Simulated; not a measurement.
# W, r2SCAN: a self-consistent calculation at fixed positions

Program: an electronic-structure code (development build), plane waves with its own PAW datasets. The cell is a known structure type with other elements put in, at an estimated volume. It was generated, and needn't be a real material.

## Input

Lengths are in Å, energies in eV and positions fractional. Keys for the starting density, mixing and convergence are left out.

```yaml
crystal:
  lattice:
    - [-1.579952, 1.579952, 1.579952]
    - [1.579952, -1.579952, 1.579952]
    - [1.579952, 1.579952, -1.579952]
  atoms:
    - { symbol: W, position: [0.0, 0.0, 0.0] }
kpoints:
  mp_grid: { grid: [8, 8, 8], shift: [0.0, 0.0, 0.0] }
magnetization:
  spin_polarized: false
scf:
  occupations: { method: fermi_dirac }
  lower_state_search: "off"
hamiltonian:
  pseudopotentials: { kind: paw }
  xc: r2scan
basis:
  ecutwfc: 500
```

## Result

- Free energy: -10397.3041 eV per cell, -10397.3041 eV per atom (its zero depends on the PAW datasets)
- Energy extrapolated to zero smearing: -10397.3014 eV per cell
- Valence electrons: 14
- k-points at the start of the run: 29
- Spin: not polarised

Electrons near each atom are the smooth valence density's integral over a sphere (radii in Å: W 1.40). The spheres may overlap, only waves up to 11 Å⁻¹ are summed, and the values aren't ionic charges.

| Atom | Electrons |
|---|---|
| W 1 | 12.69 |

Long-wave Fourier components of the smooth valence density, as its integral over the cell times exp(-iG·r), in electrons:

| h k l | d, Å | Re | Im |
|---|---|---|---|
| 0 0 1 | 2.234 | 4.77 | 0.00 |
| 0 1 0 | 2.234 | 4.77 | 0.00 |
| 0 1 -1 | 2.234 | 4.77 | 0.00 |
| 1 0 0 | 2.234 | 4.77 | 0.00 |
| 1 0 -1 | 2.234 | 4.77 | 0.00 |
| 1 -1 0 | 2.234 | 4.77 | 0.00 |
| 1 1 -1 | 1.580 | 2.11 | 0.00 |
| 1 -1 1 | 1.580 | 2.11 | 0.00 |
| 1 -1 -1 | 1.580 | 2.11 | 0.00 |
| 0 1 1 | 1.290 | 1.01 | 0.00 |
| 0 1 -2 | 1.290 | 1.01 | 0.00 |
| 0 2 -1 | 1.290 | 1.01 | 0.00 |
| 1 0 1 | 1.290 | 1.01 | 0.00 |
| 1 0 -2 | 1.290 | 1.01 | 0.00 |

This state isn't known to be the ground state.
